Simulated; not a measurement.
# Ag3Sn3Tm3, r2SCAN: a self-consistent calculation at fixed positions

Program: an electronic-structure code (development build), plane waves with its own PAW datasets. The cell is a known structure type with other elements put in, then strained and with its atoms displaced. It was generated, and needn't be a real material.

## Input

Lengths are in Å, energies in eV and positions fractional. Keys for the starting density, mixing and convergence are left out.

```yaml
crystal:
  lattice:
    - [2.402676, 4.238833, -0.011915]
    - [-2.524936, 4.30942, -0.015924]
    - [0.009095, -0.036469, 11.087657]
  atoms:
    - { symbol: Ag, position: [0.319368, 0.366075, 0.210304] }
    - { symbol: Ag, position: [0.325163, 0.370027, 0.831655] }
    - { symbol: Sn, position: [0.364714, 0.343514, 0.469375] }
    - { symbol: Tm, position: [0.992408, 0.025537, 0.333829] }
    - { symbol: Tm, position: [0.973087, 0.999491, 0.681643] }
    - { symbol: Tm, position: [0.996726, 0.036008, 0.018777] }
    - { symbol: Ag, position: [0.674286, 0.619397, 0.521899] }
    - { symbol: Sn, position: [0.682233, 0.68648, 0.148806] }
    - { symbol: Sn, position: [0.648542, 0.70268, 0.855653] }
kpoints:
  mp_grid: { grid: [4, 4, 2], shift: [0.0, 0.0, 0.5] }
magnetization:
  spin_polarized: false
scf:
  occupations: { method: fermi_dirac }
  lower_state_search: standard
hamiltonian:
  pseudopotentials: { kind: paw }
  xc: r2scan
basis:
  ecutwfc: 500
```

## Result

- Free energy: -79698.1271 eV per cell, -8855.3475 eV per atom (its zero depends on the PAW datasets)
- Energy extrapolated to zero smearing: -79697.6403 eV per cell
- Valence electrons: 168
- k-points at the start of the run: 16
- Spin: not polarised

Electrons near each atom are the smooth valence density's integral over a sphere (radii in Å: Ag 1.40, Sn 1.40, Tm 1.40). The spheres may overlap, only waves up to 11 Å⁻¹ are summed, and the values aren't ionic charges.

| Atom | Electrons |
|---|---|
| Ag 1 | 18.14 |
| Ag 2 | 18.07 |
| Sn 3 | 12.35 |
| Tm 4 | 20.81 |
| Tm 5 | 20.75 |
| Tm 6 | 20.80 |
| Ag 7 | 18.08 |
| Sn 8 | 12.33 |
| Sn 9 | 12.29 |

Long-wave Fourier components of the smooth valence density, as its integral over the cell times exp(-iG·r), in electrons:

| h k l | d, Å | Re | Im |
|---|---|---|---|
| 0 0 1 | 11.088 | 0.03 | -3.70 |
| 0 0 2 | 5.544 | -6.15 | 3.89 |
| 0 1 0 | 4.322 | 9.89 | -8.37 |
| 1 1 0 | 4.273 | 23.3 | 5.17 |
| 1 0 0 | 4.216 | 17.2 | 0.46 |
| 0 1 -1 | 4.033 | 13.3 | -1.05 |
| 0 1 1 | 4.020 | -1.80 | -0.97 |
| 1 1 -1 | 3.996 | -4.29 | 1.01 |
| 1 1 1 | 3.978 | -3.64 | 2.24 |
| 1 0 -1 | 3.943 | 9.45 | -4.09 |
| 1 0 1 | 3.938 | -2.06 | -8.86 |
| 0 0 3 | 3.696 | -12.7 | 0.24 |
| 0 1 -2 | 3.416 | -13.2 | 13.5 |
| 0 1 2 | 3.401 | 7.10 | 5.13 |

This state isn't known to be the ground state.
